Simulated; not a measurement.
# Sc2Ce2Pb2, RPBE: a self-consistent calculation at fixed positions

Program: an electronic-structure code (development build), plane waves with its own PAW datasets. The cell is a known structure type with other elements put in, at an estimated volume. It was generated, and needn't be a real material.

## Input

Lengths are in Å, energies in eV and positions fractional. Keys for the starting density, mixing and convergence are left out.

```yaml
crystal:
  lattice:
    - [0.0, 4.608665, 0.0]
    - [4.608665, 0.0, 0.0]
    - [2.304332, 2.304332, -8.466209]
  atoms:
    - { symbol: Sc, position: [0.5, 0.0, 0.0] }
    - { symbol: Sc, position: [0.0, 0.5, 0.0] }
    - { symbol: Ce, position: [0.326, 0.326, 0.348] }
    - { symbol: Ce, position: [0.674, 0.674, 0.652] }
    - { symbol: Pb, position: [0.124, 0.124, 0.752] }
    - { symbol: Pb, position: [0.876, 0.876, 0.248] }
kpoints:
  mp_grid: { grid: [4, 4, 2], shift: [0.5, 0.5, 0.5] }
magnetization:
  spin_polarized: false
scf:
  occupations: { method: fermi_dirac }
  lower_state_search: "off"
hamiltonian:
  pseudopotentials: { kind: paw }
  xc: rpbe
basis:
  ecutwfc: 420
```

## Result

- Free energy: -41296.6375 eV per cell, -6882.7729 eV per atom (its zero depends on the PAW datasets)
- Energy extrapolated to zero smearing: -41296.2557 eV per cell
- Valence electrons: 74
- k-points at the start of the run: 10
- Spin: not polarised

Electrons near each atom are the smooth valence density's integral over a sphere (radii in Å: Sc 1.40, Ce 1.40, Pb 1.40). The spheres may overlap, only waves up to 11 Å⁻¹ are summed, and the values aren't ionic charges.

| Atom | Electrons |
|---|---|
| Sc 1 | 9.42 |
| Sc 2 | 9.42 |
| Ce 3 | 9.26 |
| Ce 4 | 9.26 |
| Pb 5 | 12.24 |
| Pb 6 | 12.24 |

Long-wave Fourier components of the smooth valence density, as its integral over the cell times exp(-iG·r), in electrons:

| h k l | d, Å | Re | Im |
|---|---|---|---|
| 0 0 1 | 8.466 | 8.43 | 0.00 |
| 0 1 0 | 4.447 | 7.78 | 0.00 |
| 0 1 1 | 4.447 | 7.78 | 0.00 |
| 1 0 0 | 4.447 | 7.78 | 0.00 |
| 1 0 1 | 4.447 | 7.78 | 0.00 |
| 0 0 2 | 4.233 | -8.82 | 0.00 |
| 0 1 2 | 3.570 | -0.79 | 0.00 |
| 1 0 2 | 3.570 | -0.79 | 0.00 |
| 0 1 -1 | 3.570 | -0.79 | 0.00 |
| 1 0 -1 | 3.570 | -0.79 | 0.00 |
| 1 1 1 | 3.259 | 13.3 | 0.00 |
| 1 -1 0 | 3.259 | 13.3 | 0.00 |
| 1 1 0 | 3.041 | -17.7 | 0.00 |
| 1 1 2 | 3.041 | -17.7 | 0.00 |

This state isn't known to be the ground state.
